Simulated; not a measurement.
# Nd2Ge6Cr2, PBE: a self-consistent calculation at fixed positions

Program: an electronic-structure code (development build), plane waves with its own PAW datasets. The cell matches entry 4001998 of the Crystallography Open Database, at 1.018 times its volume per atom.

## Input

Lengths are in Å, energies in eV and positions fractional. Keys for the starting density, mixing and convergence are left out.

```yaml
crystal:
  lattice:
    - [6.16336, 0.0, 0.0]
    - [-3.08168, 5.337628, 0.0]
    - [0.0, 0.0, 5.725736]
  atoms:
    - { symbol: Nd, position: [0.3333, 0.6667, 0.75] }
    - { symbol: Nd, position: [0.6666, 0.3333, 0.25] }
    - { symbol: Ge, position: [0.19322, 0.3864, 0.25] }
    - { symbol: Ge, position: [0.80682, 0.19322, 0.75] }
    - { symbol: Ge, position: [0.6136, 0.80682, 0.25] }
    - { symbol: Ge, position: [0.80678, 0.6136, 0.75] }
    - { symbol: Ge, position: [0.19318, 0.80678, 0.25] }
    - { symbol: Ge, position: [0.3864, 0.19318, 0.75] }
    - { symbol: Cr, position: [0.0, 0.0, 0.0] }
    - { symbol: Cr, position: [0.0, 0.0, 0.5] }
kpoints:
  mp_grid: { grid: [4, 4, 3], shift: [0.0, 0.0, 0.0] }
magnetization:
  spin_polarized: false
scf:
  occupations: { method: fermi_dirac }
  lower_state_search: "off"
hamiltonian:
  pseudopotentials: { kind: paw }
  xc: pbe
basis:
  ecutwfc: 420
```

## Result

- Free energy: -47188.5398 eV per cell, -4718.8540 eV per atom (its zero depends on the PAW datasets)
- Energy extrapolated to zero smearing: -47187.9136 eV per cell
- Valence electrons: 140
- k-points at the start of the run: 20
- Spin: not polarised

Electrons near each atom are the smooth valence density's integral over a sphere (radii in Å: Nd 1.40, Ge 1.40, Cr 1.40). The spheres may overlap, only waves up to 11 Å⁻¹ are summed, and the values aren't ionic charges.

| Atom | Electrons |
|---|---|
| Nd 1 | 11.61 |
| Nd 2 | 11.61 |
| Ge 3 | 13.11 |
| Ge 4 | 13.11 |
| Ge 5 | 13.11 |
| Ge 6 | 13.11 |
| Ge 7 | 13.11 |
| Ge 8 | 13.11 |
| Cr 9 | 13.55 |
| Cr 10 | 13.55 |

Long-wave Fourier components of the smooth valence density, as its integral over the cell times exp(-iG·r), in electrons:

| h k l | d, Å | Re | Im |
|---|---|---|---|
| 0 1 0 | 5.338 | 12.3 | 0.00 |
| 1 0 0 | 5.338 | 12.3 | 0.00 |
| 1 -1 0 | 5.338 | 12.3 | 0.00 |
| 0 1 1 | 3.904 | 11.9 | 0.00 |
| 0 1 -1 | 3.904 | -11.9 | 0.00 |
| 1 0 1 | 3.904 | -11.9 | 0.00 |
| 1 0 -1 | 3.904 | 11.9 | 0.00 |
| 1 -1 1 | 3.904 | 11.9 | 0.00 |
| 1 -1 -1 | 3.904 | -11.9 | 0.00 |
| 1 1 0 | 3.082 | 17.7 | 0.00 |
| 1 -2 0 | 3.082 | 17.7 | 0.00 |
| 2 -1 0 | 3.082 | 17.7 | 0.01 |
| 0 0 2 | 2.863 | -50.4 | 0.00 |
| 0 2 0 | 2.669 | -12.9 | 0.00 |

This state isn't known to be the ground state.
